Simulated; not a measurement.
# YbO6Si2Sn, PBE: a self-consistent calculation at fixed positions

Program: an electronic-structure code (development build), plane waves with its own PAW datasets. The cell is a slab in vacuum. It was generated, and needn't be a real material.

## Input

Lengths are in Å, energies in eV and positions fractional. Keys for the starting density, mixing and convergence are left out.

```yaml
crystal:
  lattice:
    - [5.088632, 0.0, 0.0]
    - [2.445891, 4.392164, 0.0]
    - [0.0, 0.0, 21.43935161]
  atoms:
    - { symbol: Yb, position: [0.791632, 0.762559, 0.53069318] }
    - { symbol: O, position: [0.332563, 0.820905, 0.46312481] }
    - { symbol: O, position: [0.214821, 0.327303, 0.45983936] }
    - { symbol: O, position: [0.838111, 0.181772, 0.46134024] }
    - { symbol: O, position: [0.259867, 0.715443, 0.60229212] }
    - { symbol: O, position: [0.403938, 0.197479, 0.60259784] }
    - { symbol: O, position: [0.752404, 0.336915, 0.60353279] }
    - { symbol: Si, position: [0.13556, 0.109898, 0.4765617] }
    - { symbol: Si, position: [0.466101, 0.421883, 0.58959252] }
    - { symbol: Sn, position: [0.469076, 0.450707, 0.39646721] }
kpoints:
  mp_grid: { grid: [4, 4, 1], shift: [0.0, 0.5, 0.0] }
magnetization:
  spin_polarized: false
scf:
  occupations: { method: fermi_dirac }
  lower_state_search: "off"
hamiltonian:
  pseudopotentials: { kind: paw }
  xc: pbe
efield:
  axis: 3
  dipole_correction: true
  amplitude: -0.145
basis:
  ecutwfc: 420
```

## Result

- Free energy: -24486.4571 eV per cell, -2448.6457 eV per atom (its zero depends on the PAW datasets)
- Energy extrapolated to zero smearing: -24486.3391 eV per cell
- Valence electrons: 82
- k-points at the start of the run: 8
- Spin: not polarised

Electrons near each atom are the smooth valence density's integral over a sphere (radii in Å: Yb 1.40, O 0.95, Si 1.40, Sn 1.40). The spheres may overlap, only waves up to 11 Å⁻¹ are summed, and the values aren't ionic charges.

| Atom | Electrons |
|---|---|
| Yb 1 | 21.85 |
| O 2 | 6.10 |
| O 3 | 6.04 |
| O 4 | 6.00 |
| O 5 | 5.93 |
| O 6 | 5.95 |
| O 7 | 5.96 |
| Si 8 | 10.37 |
| Si 9 | 11.02 |
| Sn 10 | 12.13 |

Long-wave Fourier components of the smooth valence density, as its integral over the cell times exp(-iG·r), in electrons:

| h k l | d, Å | Re | Im |
|---|---|---|---|
| 0 0 1 | 21.439 | -73.0 | 4.38 |
| 0 0 2 | 10.720 | 50.1 | -7.10 |
| 0 0 3 | 7.146 | -22.6 | 7.08 |
| 0 0 4 | 5.360 | 0.58 | -4.32 |
| 1 0 0 | 4.446 | -9.16 | 6.44 |
| 0 1 0 | 4.392 | -8.69 | 4.76 |
| 1 1 0 | 4.360 | 1.10 | 8.17 |
| 1 0 1 | 4.353 | 1.67 | -4.53 |
| 1 0 -1 | 4.353 | 10.2 | -10.1 |
| 0 1 1 | 4.303 | 2.16 | -2.90 |
| 0 1 -1 | 4.303 | 9.81 | -9.69 |
| 0 0 5 | 4.288 | 10.1 | 0.08 |
| 1 1 1 | 4.273 | 1.26 | -12.2 |
| 1 1 -1 | 4.273 | 2.50 | -1.21 |

This state isn't known to be the ground state.
